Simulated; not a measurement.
# Sc2Fe2O6, r2SCAN: a self-consistent calculation at fixed positions

Program: an electronic-structure code (development build), plane waves with its own PAW datasets. The cell is disordered. It was generated, and needn't be a real material.

## Input

Lengths are in Å, energies in eV and positions fractional. Keys for the starting density, mixing and convergence are left out.

```yaml
crystal:
  lattice:
    - [4.984335, 1.299528, 1.017818]
    - [-0.977164, 4.530947, -0.748323]
    - [0.44042, 0.163293, 5.042735]
  atoms:
    - { symbol: Sc, position: [0.854802, 0.966154, 0.356113] }
    - { symbol: Sc, position: [0.168638, 0.356268, 0.738833] }
    - { symbol: Fe, position: [0.437323, 0.866742, 0.82416] }
    - { symbol: Fe, position: [0.61804, 0.446956, 0.218397] }
    - { symbol: O, position: [0.787331, 0.734616, 0.927159] }
    - { symbol: O, position: [0.776261, 0.092806, 0.885786] }
    - { symbol: O, position: [0.904411, 0.485503, 0.452453] }
    - { symbol: O, position: [0.263858, 0.611386, 0.14443] }
    - { symbol: O, position: [0.224298, 0.254894, 0.187942] }
    - { symbol: O, position: [0.098466, 0.84095, 0.662826] }
kpoints:
  mp_grid: { grid: [4, 4, 4], shift: [0.5, 0.5, 0.0] }
magnetization:
  spin_polarized: false
scf:
  occupations: { method: fermi_dirac, width: 0.0241 }
  lower_state_search: "off"
hamiltonian:
  pseudopotentials: { kind: paw }
  xc: r2scan
basis:
  ecutwfc: 500
```

## Result

- Free energy: -16652.4123 eV per cell, -1665.2412 eV per atom (its zero depends on the PAW datasets)
- Energy extrapolated to zero smearing: -16652.4020 eV per cell
- Valence electrons: 90
- k-points at the start of the run: 32
- Spin: not polarised

Electrons near each atom are the smooth valence density's integral over a sphere (radii in Å: Sc 1.40, Fe 1.40, O 0.95). The spheres may overlap, only waves up to 11 Å⁻¹ are summed, and the values aren't ionic charges.

| Atom | Electrons |
|---|---|
| Sc 1 | 9.31 |
| Sc 2 | 9.31 |
| Fe 3 | 15.44 |
| Fe 4 | 15.45 |
| O 5 | 5.53 |
| O 6 | 5.55 |
| O 7 | 5.52 |
| O 8 | 5.52 |
| O 9 | 5.50 |
| O 10 | 5.53 |

Long-wave Fourier components of the smooth valence density, as the integral over the cell of the density times exp(-iG·r), in electrons:

| h k l | d, Å | Re | Im |
|---|---|---|---|
| 1 0 0 | 5.028 | -2.34 | 3.17 |
| 0 0 1 | 4.798 | 9.17 | 0.32 |
| 0 1 0 | 4.638 | -3.55 | 5.43 |
| 1 0 1 | 4.113 | -1.05 | -0.20 |
| 0 1 -1 | 3.627 | 12.4 | -14.8 |
| 1 1 0 | 3.506 | 1.30 | -3.70 |
| 1 -1 0 | 3.320 | 2.45 | 5.38 |
| 1 -1 1 | 3.222 | -12.9 | -10.7 |
| 0 1 1 | 3.103 | -9.81 | 20.4 |
| 1 0 -1 | 3.059 | -24.7 | -2.89 |
| 1 1 1 | 2.951 | 4.71 | -18.3 |
| 1 1 -1 | 2.724 | -6.63 | 12.2 |
| 2 0 1 | 2.549 | -13.0 | 6.29 |
| 2 0 0 | 2.514 | -7.80 | 0.03 |

This state isn't known to be the ground state. Spin polarisation was switched off, and a magnetic state may lie much lower.
